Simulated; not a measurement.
# Sb2Fe2F6, PBE: a self-consistent calculation at fixed positions

Program: an electronic-structure code (development build), plane waves with its own PAW datasets. The cell is a known structure type with other elements put in, at an estimated volume. It was generated, and needn't be a real material.

## Input

Lengths are in Å, energies in eV and positions fractional. Keys for the starting density, mixing and convergence are left out.

```yaml
crystal:
  lattice:
    - [3.266201, 0.0, 0.0]
    - [1.633101, -5.313326, 0.0]
    - [0.0, 0.0, -7.764117]
  atoms:
    - { symbol: Sb, position: [0.7457, 0.5086, 0.75] }
    - { symbol: Sb, position: [0.2543, 0.4914, 0.25] }
    - { symbol: Fe, position: [0.0, 0.0, 0.0] }
    - { symbol: Fe, position: [0.0, 0.0, 0.5] }
    - { symbol: F, position: [0.0842, 0.8316, 0.75] }
    - { symbol: F, position: [0.9158, 0.1684, 0.25] }
    - { symbol: F, position: [0.6278, 0.7444, 0.0563] }
    - { symbol: F, position: [0.3722, 0.2556, 0.5563] }
    - { symbol: F, position: [0.3722, 0.2556, 0.9437] }
    - { symbol: F, position: [0.6278, 0.7444, 0.4437] }
kpoints:
  mp_grid: { grid: [6, 4, 3], shift: [0.0, 0.5, 0.0] }
magnetization:
  spin_polarized: false
scf:
  occupations: { method: fermi_dirac }
  lower_state_search: "off"
hamiltonian:
  pseudopotentials: { kind: paw }
  xc: pbe
basis:
  ecutwfc: 420
```

## Result

- Free energy: -26771.9584 eV per cell, -2677.1958 eV per atom (its zero depends on the PAW datasets)
- Energy extrapolated to zero smearing: -26771.7927 eV per cell
- Valence electrons: 104
- k-points at the start of the run: 24
- Spin: not polarised

Electrons near each atom are the smooth valence density's integral over a sphere (radii in Å: Sb 1.40, Fe 1.40, F 0.96). The spheres may overlap, only waves up to 11 Å⁻¹ are summed, and the values aren't ionic charges.

| Atom | Electrons |
|---|---|
| Sb 1 | 12.79 |
| Sb 2 | 12.79 |
| Fe 3 | 15.35 |
| Fe 4 | 15.35 |
| F 5 | 6.69 |
| F 6 | 6.69 |
| F 7 | 6.66 |
| F 8 | 6.66 |
| F 9 | 6.66 |
| F 10 | 6.66 |

Long-wave Fourier components of the smooth valence density, as its integral over the cell times exp(-iG·r), in electrons:

| h k l | d, Å | Re | Im |
|---|---|---|---|
| 0 1 0 | 5.313 | 9.29 | 0.00 |
| 0 1 1 | 4.385 | -3.31 | 0.00 |
| 0 1 -1 | 4.385 | 3.31 | 0.00 |
| 0 0 2 | 3.882 | 11.0 | 0.00 |
| 0 1 2 | 3.135 | 35.5 | 0.00 |
| 0 1 -2 | 3.135 | 35.5 | 0.00 |
| 1 0 0 | 3.122 | 17.0 | 0.00 |
| 1 1 0 | 3.122 | 17.0 | 0.00 |
| 1 0 1 | 2.897 | -6.28 | 0.00 |
| 1 0 -1 | 2.897 | 6.28 | 0.00 |
| 1 1 1 | 2.897 | 6.28 | 0.00 |
| 1 1 -1 | 2.897 | -6.28 | 0.00 |
| 0 2 0 | 2.657 | 11.8 | 0.00 |
| 0 2 1 | 2.514 | -7.09 | 0.00 |

This state isn't known to be the ground state.
